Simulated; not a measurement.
# OsMg2Ge2, a composed functional: a self-consistent calculation at fixed positions

Program: an electronic-structure code (development build), plane waves with its own PAW datasets. The cell is a known structure type with other elements put in, then strained and with its atoms displaced. It was generated, and needn't be a real material.

## Input

Lengths are in Å, energies in eV and positions fractional. Keys for the starting density, mixing and convergence are left out.

```yaml
crystal:
  lattice:
    - [4.172211, 0.051564, 0.032306]
    - [-2.04145, 3.437582, 0.002647]
    - [0.052549, 0.035311, 6.768047]
  atoms:
    - { symbol: Os, position: [0.026775, 0.016968, 0.996992] }
    - { symbol: Mg, position: [0.333478, 0.669886, 0.60366] }
    - { symbol: Mg, position: [0.680314, 0.290368, 0.380624] }
    - { symbol: Ge, position: [0.362923, 0.715028, 0.243409] }
    - { symbol: Ge, position: [0.644942, 0.295644, 0.768369] }
kpoints:
  mp_grid: { grid: [5, 5, 3], shift: [0.0, 0.5, 0.0] }
magnetization:
  spin_polarized: false
scf:
  occupations: { method: gaussian, width: 0.0338 }
  lower_state_search: "off"
hamiltonian:
  pseudopotentials: { kind: paw }
  xc: { exchange: r2scan, correlation: pbe }
basis:
  ecutwfc: 500
```

## Result

- Free energy: -23848.9298 eV per cell, -4769.7860 eV per atom (its zero depends on the PAW datasets)
- Energy extrapolated to zero smearing: -23848.9279 eV per cell
- Valence electrons: 64
- k-points at the start of the run: 38
- Spin: not polarised

Electrons near each atom are the smooth valence density's integral over a sphere (radii in Å: Os 1.40, Mg 1.40, Ge 1.40). The spheres may overlap, only waves up to 11 Å⁻¹ are summed, and the values aren't ionic charges.

| Atom | Electrons |
|---|---|
| Os 1 | 14.32 |
| Mg 2 | 9.23 |
| Mg 3 | 9.30 |
| Ge 4 | 13.14 |
| Ge 5 | 13.04 |

Long-wave Fourier components of the smooth valence density, as its integral over the cell times exp(-iG·r), in electrons:

| h k l | d, Å | Re | Im |
|---|---|---|---|
| 0 0 1 | 6.767 | 2.38 | -0.50 |
| 1 0 0 | 3.613 | -10.1 | -1.17 |
| 1 -1 0 | 3.534 | -11.8 | 0.90 |
| 0 1 0 | 3.462 | -0.40 | -1.61 |
| 0 0 2 | 3.384 | -7.75 | 2.19 |
| 1 0 1 | 3.212 | 6.56 | -0.34 |
| 1 0 -1 | 3.163 | 20.7 | -1.34 |
| 1 -1 1 | 3.142 | 24.8 | -0.82 |
| 1 -1 -1 | 3.123 | 6.48 | -4.65 |
| 0 1 1 | 3.095 | 23.5 | -2.96 |
| 0 1 -1 | 3.070 | 2.37 | -0.29 |
| 1 0 2 | 2.493 | 3.58 | -2.51 |
| 1 -1 2 | 2.453 | 27.0 | -1.54 |
| 1 0 -2 | 2.447 | 29.3 | -2.24 |

This state isn't known to be the ground state.
